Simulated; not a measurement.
# Ti10N10Br10, r2SCAN: a self-consistent calculation at fixed positions

Program: an electronic-structure code (development build), plane waves with its own PAW datasets. The cell is a slab in vacuum. It was generated, and needn't be a real material.

## Input

Lengths are in Å, energies in eV and positions fractional. Keys for the starting density, mixing and convergence are left out.

```yaml
crystal:
  lattice:
    - [3.282349, 0.0, 0.0]
    - [0.181064, -8.323208, 0.0]
    - [0.0, 0.0, 30.09868]
  atoms:
    - { symbol: Ti, position: [0.480061, 0.923704, 0.031572] }
    - { symbol: Ti, position: [0.509082, 0.934536, 0.160814] }
    - { symbol: Ti, position: [0.472797, 0.951136, 0.286879] }
    - { symbol: Ti, position: [0.499281, 0.96592, 0.416117] }
    - { symbol: Ti, position: [0.433173, 0.973866, 0.545668] }
    - { symbol: Ti, position: [0.984805, 0.09029, 0.095721] }
    - { symbol: Ti, position: [0.978295, 0.106034, 0.222268] }
    - { symbol: Ti, position: [0.962281, 0.115656, 0.353443] }
    - { symbol: Ti, position: [0.958273, 0.143629, 0.482062] }
    - { symbol: Ti, position: [0.989794, 0.164282, 0.605123] }
    - { symbol: "N", position: [0.980503, 0.053869, 0.032455] }
    - { symbol: "N", position: [0.988636, 0.06216, 0.161475] }
    - { symbol: "N", position: [0.989002, 0.090214, 0.28531] }
    - { symbol: "N", position: [0.984309, 0.103281, 0.417045] }
    - { symbol: "N", position: [0.923147, 0.138042, 0.542845] }
    - { symbol: "N", position: [0.529873, 0.96562, 0.094851] }
    - { symbol: "N", position: [0.4685, 0.979631, 0.225114] }
    - { symbol: "N", position: [0.501685, 0.00167, 0.353677] }
    - { symbol: "N", position: [0.490137, 0.005295, 0.477231] }
    - { symbol: "N", position: [0.458814, 0.032061, 0.607198] }
    - { symbol: Br, position: [0.987332, 0.686921, 0.033597] }
    - { symbol: Br, position: [0.004358, 0.690538, 0.159501] }
    - { symbol: Br, position: [0.000445, 0.710638, 0.288234] }
    - { symbol: Br, position: [0.987157, 0.721861, 0.415573] }
    - { symbol: Br, position: [0.980897, 0.741086, 0.546268] }
    - { symbol: Br, position: [0.476247, 0.33435, 0.097367] }
    - { symbol: Br, position: [0.492513, 0.356032, 0.22416] }
    - { symbol: Br, position: [0.496281, 0.373602, 0.349935] }
    - { symbol: Br, position: [0.486263, 0.389064, 0.482914] }
    - { symbol: Br, position: [0.439574, 0.40631, 0.607662] }
kpoints:
  mp_grid: { grid: [6, 2, 1], shift: [0.5, 0.0, 0.0] }
magnetization:
  spin_polarized: false
scf:
  occupations: { method: fermi_dirac }
  lower_state_search: "off"
hamiltonian:
  pseudopotentials: { kind: paw }
  xc: r2scan
basis:
  ecutwfc: 500
```

## Result

- Free energy: -56863.7562 eV per cell, -1895.4585 eV per atom (its zero depends on the PAW datasets)
- Energy extrapolated to zero smearing: -56863.7481 eV per cell
- Valence electrons: 240
- k-points at the start of the run: 6
- Spin: not polarised

Electrons near each atom are the smooth valence density's integral over a sphere (radii in Å: Ti 1.40, N 1.02, Br 1.40). The spheres may overlap, only waves up to 11 Å⁻¹ are summed, and the values aren't ionic charges.

| Atom | Electrons |
|---|---|
| Ti 1 | 11.44 |
| Ti 2 | 11.75 |
| Ti 3 | 11.74 |
| Ti 4 | 11.94 |
| Ti 5 | 11.45 |
| Ti 6 | 11.92 |
| Ti 7 | 12.07 |
| Ti 8 | 11.96 |
| Ti 9 | 11.87 |
| Ti 10 | 11.53 |
| N 11 | 4.94 |
| N 12 | 5.18 |
| N 13 | 5.07 |
| N 14 | 5.10 |
| N 15 | 5.08 |
| N 16 | 5.15 |
| N 17 | 5.18 |
| N 18 | 5.21 |
| N 19 | 5.09 |
| N 20 | 4.96 |
| Br 21 | 6.16 |
| Br 22 | 6.13 |
| Br 23 | 6.14 |
| Br 24 | 6.14 |
| Br 25 | 6.16 |
| Br 26 | 6.14 |
| Br 27 | 6.12 |
| Br 28 | 6.10 |
| Br 29 | 6.13 |
| Br 30 | 6.15 |

Long-wave Fourier components of the smooth valence density, as the integral over the cell of the density times exp(-iG·r), in electrons:

| h k l | d, Å | Re | Im |
|---|---|---|---|
| 0 0 1 | 30.099 | -46.0 | -97.6 |
| 0 0 2 | 15.049 | 29.6 | -36.5 |
| 0 0 3 | 10.033 | -10.9 | -1.27 |
| 0 1 0 | 8.323 | 105 | -25.5 |
| 0 1 1 | 8.022 | -17.2 | -25.0 |
| 0 1 -1 | 8.022 | -12.9 | 71.1 |
| 0 0 4 | 7.525 | -5.13 | -29.8 |
| 0 1 2 | 7.284 | 5.93 | -13.8 |
| 0 1 -2 | 7.284 | 19.2 | 12.6 |
| 0 1 3 | 6.406 | 1.03 | -0.24 |
| 0 1 -3 | 6.406 | -13.3 | 8.86 |
| 0 0 5 | 6.020 | 13.2 | -7.43 |
| 0 1 4 | 5.582 | -1.07 | -1.98 |
| 0 1 -4 | 5.582 | 2.60 | 24.7 |

This state isn't known to be the ground state.
